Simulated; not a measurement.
# Sc4Fe4O12, r2SCAN: a self-consistent calculation at fixed positions

Program: an electronic-structure code (development build), plane waves with its own PAW datasets. The cell is strained, with displaced atoms. It was generated, and needn't be a real material.

## Input

Lengths are in Å, energies in eV and positions fractional. Keys for the starting density, mixing and convergence are left out.

```yaml
crystal:
  lattice:
    - [5.15769, 3.048965, -4.667538]
    - [-2.568237, 4.489059, -0.04264]
    - [2.594442, 1.467473, 4.648161]
  atoms:
    - { symbol: Sc, position: [0.303458, 0.513934, 0.916408], spin: 0.0 }
    - { symbol: Sc, position: [0.788575, 0.018357, 0.384095], spin: 0.0 }
    - { symbol: Sc, position: [0.303526, 0.991799, 0.416174], spin: 0.0 }
    - { symbol: Sc, position: [0.796568, 0.497968, 0.91295], spin: 0.0 }
    - { symbol: Fe, position: [0.978922, 0.99631, 0.968663], spin: 4.0 }
    - { symbol: Fe, position: [0.488743, 0.510731, 0.528701], spin: 4.0 }
    - { symbol: Fe, position: [0.007447, 0.495922, 0.523525], spin: 4.0 }
    - { symbol: Fe, position: [0.476377, 0.997764, 0.010692], spin: 4.0 }
    - { symbol: O, position: [0.422867, 0.789672, 0.692129], spin: 0.0 }
    - { symbol: O, position: [0.924409, 0.286653, 0.235084], spin: 0.0 }
    - { symbol: O, position: [0.239035, 0.393599, 0.55569], spin: 0.0 }
    - { symbol: O, position: [0.732297, 0.866572, 0.055665], spin: 0.0 }
    - { symbol: O, position: [0.051008, 0.86162, 0.355126], spin: 0.0 }
    - { symbol: O, position: [0.541935, 0.338289, 0.858866], spin: 0.0 }
    - { symbol: O, position: [0.225284, 0.129931, 0.054504], spin: 0.0 }
    - { symbol: O, position: [0.730616, 0.602254, 0.545867], spin: 0.0 }
    - { symbol: O, position: [0.030611, 0.693035, 0.843512], spin: 0.0 }
    - { symbol: O, position: [0.538302, 0.161206, 0.368137], spin: 0.0 }
    - { symbol: O, position: [0.39873, 0.705104, 0.207181], spin: 0.0 }
    - { symbol: O, position: [0.902847, 0.17484, 0.704524], spin: 0.0 }
kpoints:
  mp_grid: { grid: [3, 4, 4], shift: [0.0, 0.0, 0.5] }
magnetization:
  spin_polarized: true
scf:
  occupations: { method: fermi_dirac }
hamiltonian:
  pseudopotentials: { kind: paw }
  xc: r2scan
basis:
  ecutwfc: 500
```

## Result

- Free energy: -33349.2720 eV per cell, -1667.4636 eV per atom (its zero depends on the PAW datasets)
- Energy extrapolated to zero smearing: -33349.2696 eV per cell
- Valence electrons: 180
- k-points at the start of the run: 24
- Spin: collinear
- Total spin moment of the cell: about 0.0 μB

Electrons near each atom are the smooth valence density's integral over a sphere (radii in Å: Sc 1.40, Fe 1.40, O 0.95). The spheres may overlap, only waves up to 11 Å⁻¹ are summed, and the values aren't ionic charges. The spin moments are the program's own, from other spheres that don't overlap.

| Atom | Electrons | Spin moment, μB |
|---|---|---|
| Sc 1 | 10.09 | 0.02 |
| Sc 2 | 10.27 | 0.01 |
| Sc 3 | 10.24 | 0.00 |
| Sc 4 | 9.88 | -0.01 |
| Fe 5 | 16.48 | 3.50 |
| Fe 6 | 16.36 | 3.55 |
| Fe 7 | 15.89 | -3.60 |
| Fe 8 | 15.69 | -3.76 |
| O 9 | 5.88 | 0.03 |
| O 10 | 5.78 | -0.05 |
| O 11 | 5.82 | -0.08 |
| O 12 | 5.79 | -0.01 |
| O 13 | 5.72 | -0.08 |
| O 14 | 5.78 | -0.01 |
| O 15 | 5.73 | -0.04 |
| O 16 | 5.74 | 0.10 |
| O 17 | 5.84 | 0.07 |
| O 18 | 5.79 | -0.02 |
| O 19 | 5.83 | -0.03 |
| O 20 | 5.83 | 0.10 |

Long-wave Fourier components of the smooth valence density, as the integral over the cell of the density times exp(-iG·r), in electrons:

| h k l | d, Å | Re | Im |
|---|---|---|---|
| 1 0 0 | 7.562 | -1.14 | -1.77 |
| 0 0 1 | 5.498 | -1.30 | 4.72 |
| 0 1 0 | 5.171 | 1.53 | 1.53 |
| 1 0 -1 | 4.654 | 1.09 | -0.31 |
| 1 1 0 | 4.300 | 5.20 | -1.44 |
| 1 0 1 | 4.266 | -0.06 | 3.90 |
| 1 -1 0 | 4.238 | -0.49 | 4.51 |
| 0 1 -1 | 3.782 | 32.4 | 27.4 |
| 2 0 0 | 3.781 | 31.4 | 27.7 |
| 0 1 1 | 3.752 | 28.9 | -24.1 |
| 1 1 -1 | 3.488 | 0.95 | -2.88 |
| 1 -1 -1 | 3.432 | 2.08 | -7.70 |
| 1 1 1 | 3.294 | -2.50 | 5.09 |
| 1 -1 1 | 3.287 | 5.16 | 1.65 |

This state isn't known to be the ground state.
